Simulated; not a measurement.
# Nd2O8V2, PBEsol: a self-consistent calculation at fixed positions

Program: an electronic-structure code (development build), plane waves with its own PAW datasets. The cell is a slab in vacuum. It was generated, and needn't be a real material.

## Input

Lengths are in Å, energies in eV and positions fractional. Keys for the starting density, mixing and convergence are left out.

```yaml
crystal:
  lattice:
    - [6.209467, 0.0, 0.0]
    - [-1.647627, -5.951615, 0.0]
    - [0.0, 0.0, 20.71897825]
  atoms:
    - { symbol: Nd, position: [0.397469, 0.638078, 0.58974811] }
    - { symbol: Nd, position: [0.564799, 0.449282, 0.41025189] }
    - { symbol: O, position: [0.259681, 0.093495, 0.42961057] }
    - { symbol: O, position: [0.808084, 0.201786, 0.45010517] }
    - { symbol: O, position: [0.906278, 0.746104, 0.42846522] }
    - { symbol: O, position: [0.585323, 0.398929, 0.53158206] }
    - { symbol: O, position: [0.675145, 0.959071, 0.57588301] }
    - { symbol: O, position: [0.332609, 0.658062, 0.47287076] }
    - { symbol: O, position: [0.041418, 0.332924, 0.57152878] }
    - { symbol: O, position: [0.1335, 0.870073, 0.55692811] }
    - { symbol: V, position: [0.174841, 0.836567, 0.47388837] }
    - { symbol: V, position: [0.787578, 0.259196, 0.5283809] }
kpoints:
  mp_grid: { grid: [3, 3, 1], shift: [0.5, 0.5, 0.0] }
magnetization:
  spin_polarized: false
scf:
  occupations: { method: fermi_dirac }
  lower_state_search: "off"
hamiltonian:
  pseudopotentials: { kind: paw }
  xc: pbesol
efield:
  axis: 3
  dipole_correction: true
  amplitude: -0.06
basis:
  ecutwfc: 420
```

## Result

- Free energy: -24732.7477 eV per cell, -2061.0623 eV per atom (its zero depends on the PAW datasets)
- Energy extrapolated to zero smearing: -24732.0485 eV per cell
- Valence electrons: 102
- k-points at the start of the run: 5
- Spin: not polarised

Electrons near each atom are the smooth valence density's integral over a sphere (radii in Å: Nd 1.40, O 0.95, V 1.40). The spheres may overlap, only waves up to 11 Å⁻¹ are summed, and the values aren't ionic charges.

| Atom | Electrons |
|---|---|
| Nd 1 | 11.46 |
| Nd 2 | 11.40 |
| O 3 | 5.57 |
| O 4 | 5.63 |
| O 5 | 5.54 |
| O 6 | 5.70 |
| O 7 | 5.50 |
| O 8 | 5.74 |
| O 9 | 5.58 |
| O 10 | 5.56 |
| V 11 | 14.20 |
| V 12 | 14.12 |

Long-wave Fourier components of the smooth valence density, as the integral over the cell of the density times exp(-iG·r), in electrons:

| h k l | d, Å | Re | Im |
|---|---|---|---|
| 0 0 1 | 20.719 | -93.1 | 0.82 |
| 0 0 2 | 10.360 | 69.5 | -1.34 |
| 0 0 3 | 6.906 | -38.4 | 1.38 |
| 1 0 0 | 5.984 | -5.27 | -1.13 |
| 0 1 0 | 5.952 | -6.64 | 2.46 |
| 1 0 1 | 5.749 | 4.49 | 0.79 |
| 1 0 -1 | 5.749 | 2.36 | 1.21 |
| 0 1 1 | 5.720 | 3.40 | -1.31 |
| 0 1 -1 | 5.720 | 6.66 | -2.29 |
| 1 0 2 | 5.182 | 0.46 | -0.16 |
| 1 0 -2 | 5.182 | 1.86 | -1.19 |
| 0 0 4 | 5.180 | 8.64 | -0.93 |
| 0 1 2 | 5.161 | 0.55 | -0.25 |
| 0 1 -2 | 5.161 | -2.60 | 0.52 |

This state isn't known to be the ground state. Spin polarisation was switched off, and a magnetic state may lie much lower.
